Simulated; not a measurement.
# O5HgWBa2Ni, r2SCAN: a self-consistent calculation at fixed positions

Program: an electronic-structure code (development build), plane waves with its own PAW datasets. The cell is a crystal's, with a point defect. It was generated, and needn't be a real material.

## Input

Lengths are in Å, energies in eV and positions fractional. Keys for the starting density, mixing and convergence are left out.

```yaml
crystal:
  lattice:
    - [-0.003193, 4.280189, 4.33184]
    - [4.252019, 0.019994, 4.308652]
    - [4.27108, 4.276063, 0.000933]
  atoms:
    - { symbol: O, position: [0.765151, 0.214396, 0.271748] }
    - { symbol: Hg, position: [0.274942, 0.715728, 0.268509] }
    - { symbol: O, position: [0.214978, 0.748821, 0.77523] }
    - { symbol: O, position: [0.757664, 0.248278, 0.776223] }
    - { symbol: O, position: [0.275948, 0.22126, 0.736674] }
    - { symbol: O, position: [0.784259, 0.751199, 0.238341] }
    - { symbol: W, position: [0.026676, 0.969769, 0.98704] }
    - { symbol: Ba, position: [0.22261, 0.249166, 0.253254] }
    - { symbol: Ba, position: [0.752553, 0.764466, 0.706087] }
    - { symbol: Ni, position: [0.51297, 0.507836, 0.497283] }
kpoints:
  mp_grid: { grid: [4, 4, 4], shift: [0.5, 0.5, 0.0] }
magnetization:
  spin_polarized: false
scf:
  occupations: { method: cold, width: 0.0532 }
  lower_state_search: "off"
hamiltonian:
  pseudopotentials: { kind: paw }
  xc: r2scan
total_charge: 1
basis:
  ecutwfc: 500
```

## Result

- Free energy: -44854.4192 eV per cell, -4485.4419 eV per atom (its zero depends on the PAW datasets)
- Energy extrapolated to zero smearing: -44854.4198 eV per cell
- Valence electrons: 101
- k-points at the start of the run: 32
- Spin: not polarised

Electrons near each atom are the smooth valence density's integral over a sphere (radii in Å: O 0.95, Hg 1.40, W 1.40, Ba 1.40, Ni 1.38). The spheres may overlap, only waves up to 11 Å⁻¹ are summed, and the values aren't ionic charges.

| Atom | Electrons |
|---|---|
| O 1 | 5.55 |
| Hg 2 | 19.46 |
| O 3 | 5.69 |
| O 4 | 5.58 |
| O 5 | 5.55 |
| O 6 | 5.63 |
| W 7 | 12.83 |
| Ba 8 | 7.33 |
| Ba 9 | 7.34 |
| Ni 10 | 17.96 |

Long-wave Fourier components of the smooth valence density, as its integral over the cell times exp(-iG·r), in electrons:

| h k l | d, Å | Re | Im |
|---|---|---|---|
| 1 0 0 | 4.958 | -4.64 | -11.0 |
| 1 1 1 | 4.953 | -4.19 | -8.41 |
| 0 0 1 | 4.952 | -8.29 | -10.7 |
| 0 1 0 | 4.922 | -6.24 | 13.4 |
| 1 1 0 | 4.320 | 34.7 | 1.50 |
| 1 0 1 | 4.268 | 14.7 | -0.92 |
| 0 1 1 | 4.263 | 34.2 | 3.93 |
| 2 1 1 | 3.045 | 10.6 | 5.09 |
| 1 0 -1 | 3.042 | 27.1 | -2.92 |
| 0 1 -1 | 3.027 | 10.6 | -3.86 |
| 1 2 1 | 3.026 | 26.4 | -0.03 |
| 1 1 2 | 3.022 | 10.4 | 7.34 |
| 1 -1 0 | 3.011 | 10.7 | 0.67 |
| 2 1 0 | 2.606 | -7.81 | -4.59 |

This state isn't known to be the ground state.
